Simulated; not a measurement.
# PtCoF6, r2SCAN: a self-consistent calculation at fixed positions

Program: an electronic-structure code (development build), plane waves with its own PAW datasets. The cell matches entry 1536613 of the Crystallography Open Database, at 1.018 times its volume per atom.

## Input

Lengths are in Å, energies in eV and positions fractional. Keys for the starting density, mixing and convergence are left out.

```yaml
crystal:
  lattice:
    - [5.029866, 0.0, 0.0]
    - [-2.514933, 4.355995, 0.0]
    - [0.0, -2.903993, 4.630827]
  atoms:
    - { symbol: Pt, position: [0.0, 0.0, 0.0] }
    - { symbol: Co, position: [0.5, 0.0, 0.5] }
    - { symbol: F, position: [0.236, 0.876, 0.751] }
    - { symbol: F, position: [0.875, 0.111, 0.751] }
    - { symbol: F, position: [0.64, 0.515, 0.751] }
    - { symbol: F, position: [0.764, 0.124, 0.249] }
    - { symbol: F, position: [0.125, 0.889, 0.249] }
    - { symbol: F, position: [0.36, 0.485, 0.249] }
kpoints:
  mp_grid: { grid: [4, 5, 4], shift: [0.5, 0.0, 0.0] }
magnetization:
  spin_polarized: false
scf:
  occupations: { method: fermi_dirac, width: 0.0474 }
  lower_state_search: "off"
hamiltonian:
  pseudopotentials: { kind: paw }
  xc: r2scan
basis:
  ecutwfc: 500
```

## Result

- Free energy: -22522.0479 eV per cell, -2815.2560 eV per atom (its zero depends on the PAW datasets)
- Energy extrapolated to zero smearing: -22522.0255 eV per cell
- Valence electrons: 77
- k-points at the start of the run: 40
- Spin: not polarised

Electrons near each atom are the smooth valence density's integral over a sphere (radii in Å: Pt 1.40, Co 1.39, F 0.96). The spheres may overlap, only waves up to 11 Å⁻¹ are summed, and the values aren't ionic charges.

| Atom | Electrons |
|---|---|
| Pt 1 | 17.89 |
| Co 2 | 16.60 |
| F 3 | 6.78 |
| F 4 | 6.78 |
| F 5 | 6.78 |
| F 6 | 6.78 |
| F 7 | 6.78 |
| F 8 | 6.78 |

Long-wave Fourier components of the smooth valence density, as its integral over the cell times exp(-iG·r), in electrons:

| h k l | d, Å | Re | Im |
|---|---|---|---|
| 0 0 1 | 4.631 | -0.30 | 0.00 |
| 0 1 -1 | 4.157 | 1.13 | 0.00 |
| 1 0 0 | 4.157 | 1.13 | 0.00 |
| 1 -1 0 | 4.157 | 1.13 | 0.00 |
| 0 1 0 | 3.690 | 31.5 | 0.00 |
| 1 0 -1 | 3.690 | 31.5 | 0.00 |
| 1 -1 1 | 3.690 | 31.5 | 0.00 |
| 0 1 -2 | 2.716 | 16.5 | 0.00 |
| 1 0 1 | 2.716 | 16.5 | 0.00 |
| 1 -1 -1 | 2.716 | 16.5 | 0.00 |
| 1 1 -1 | 2.515 | 6.79 | 0.00 |
| 1 -2 1 | 2.515 | 6.79 | 0.00 |
| 2 -1 0 | 2.515 | 6.79 | 0.00 |
| 0 1 1 | 2.342 | -4.03 | 0.00 |

This state isn't known to be the ground state.
